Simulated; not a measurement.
# Cu2As2O7, BLYP: a self-consistent calculation at fixed positions

Program: an electronic-structure code (development build), plane waves with its own PAW datasets. The cell is disordered. It was generated, and needn't be a real material.

## Input

Lengths are in Å, energies in eV and positions fractional. Keys for the starting density, mixing and convergence are left out.

```yaml
crystal:
  lattice:
    - [4.847292, -0.724273, -0.045246]
    - [0.989029, 6.008969, -0.334955]
    - [-0.609057, -0.708738, 4.888001]
  atoms:
    - { symbol: Cu, position: [0.587929, 0.135564, 0.869685] }
    - { symbol: Cu, position: [0.262574, 0.581299, 0.049121] }
    - { symbol: As, position: [0.327839, 0.035139, 0.315942] }
    - { symbol: As, position: [0.465847, 0.468342, 0.539835] }
    - { symbol: O, position: [0.858333, 0.523237, 0.326564] }
    - { symbol: O, position: [0.780653, 0.511056, 0.926936] }
    - { symbol: O, position: [0.681482, 0.817991, 0.098968] }
    - { symbol: O, position: [0.082433, 0.790227, 0.516] }
    - { symbol: O, position: [0.674353, 0.807806, 0.499022] }
    - { symbol: O, position: [0.899169, 0.212395, 0.388867] }
    - { symbol: O, position: [0.002149, 0.904069, 0.925504] }
kpoints:
  mp_grid: { grid: [4, 3, 4], shift: [0.0, 0.5, 0.0] }
magnetization:
  spin_polarized: false
scf:
  occupations: { method: fermi_dirac, width: 0.0321 }
  lower_state_search: "off"
hamiltonian:
  pseudopotentials: { kind: paw }
  xc: blyp
basis:
  ecutwfc: 420
```

## Result

- Free energy: -26959.7829 eV per cell, -2450.8894 eV per atom (its zero depends on the PAW datasets)
- Energy extrapolated to zero smearing: -26959.7695 eV per cell
- Valence electrons: 110
- k-points at the start of the run: 26
- Spin: not polarised

Electrons near each atom are the smooth valence density's integral over a sphere (radii in Å: Cu 1.40, As 1.40, O 0.95). The spheres may overlap, only waves up to 11 Å⁻¹ are summed, and the values aren't ionic charges.

| Atom | Electrons |
|---|---|
| Cu 1 | 17.97 |
| Cu 2 | 18.03 |
| As 3 | 13.57 |
| As 4 | 13.56 |
| O 5 | 5.26 |
| O 6 | 5.31 |
| O 7 | 5.27 |
| O 8 | 5.27 |
| O 9 | 5.31 |
| O 10 | 5.30 |
| O 11 | 5.27 |

Long-wave Fourier components of the smooth valence density, as its integral over the cell times exp(-iG·r), in electrons:

| h k l | d, Å | Re | Im |
|---|---|---|---|
| 0 1 0 | 5.957 | -3.24 | 4.33 |
| 1 0 0 | 4.872 | -19.6 | -2.25 |
| 0 0 1 | 4.832 | 7.26 | -6.93 |
| 0 1 -1 | 4.220 | -8.22 | 2.06 |
| 1 -1 0 | 3.787 | -9.29 | -5.61 |
| 1 1 0 | 3.756 | 5.91 | 19.1 |
| 1 0 -1 | 3.633 | 12.6 | 7.06 |
| 0 1 1 | 3.413 | 6.73 | 3.96 |
| 1 1 -1 | 3.340 | 18.2 | 11.3 |
| 1 0 1 | 3.259 | -13.3 | -9.09 |
| 1 -1 1 | 3.058 | -15.3 | 8.62 |
| 0 2 0 | 2.979 | 19.8 | -18.7 |
| 1 -1 -1 | 2.909 | -21.0 | 10.1 |
| 0 2 -1 | 2.819 | 4.57 | -13.5 |

This state isn't known to be the ground state.
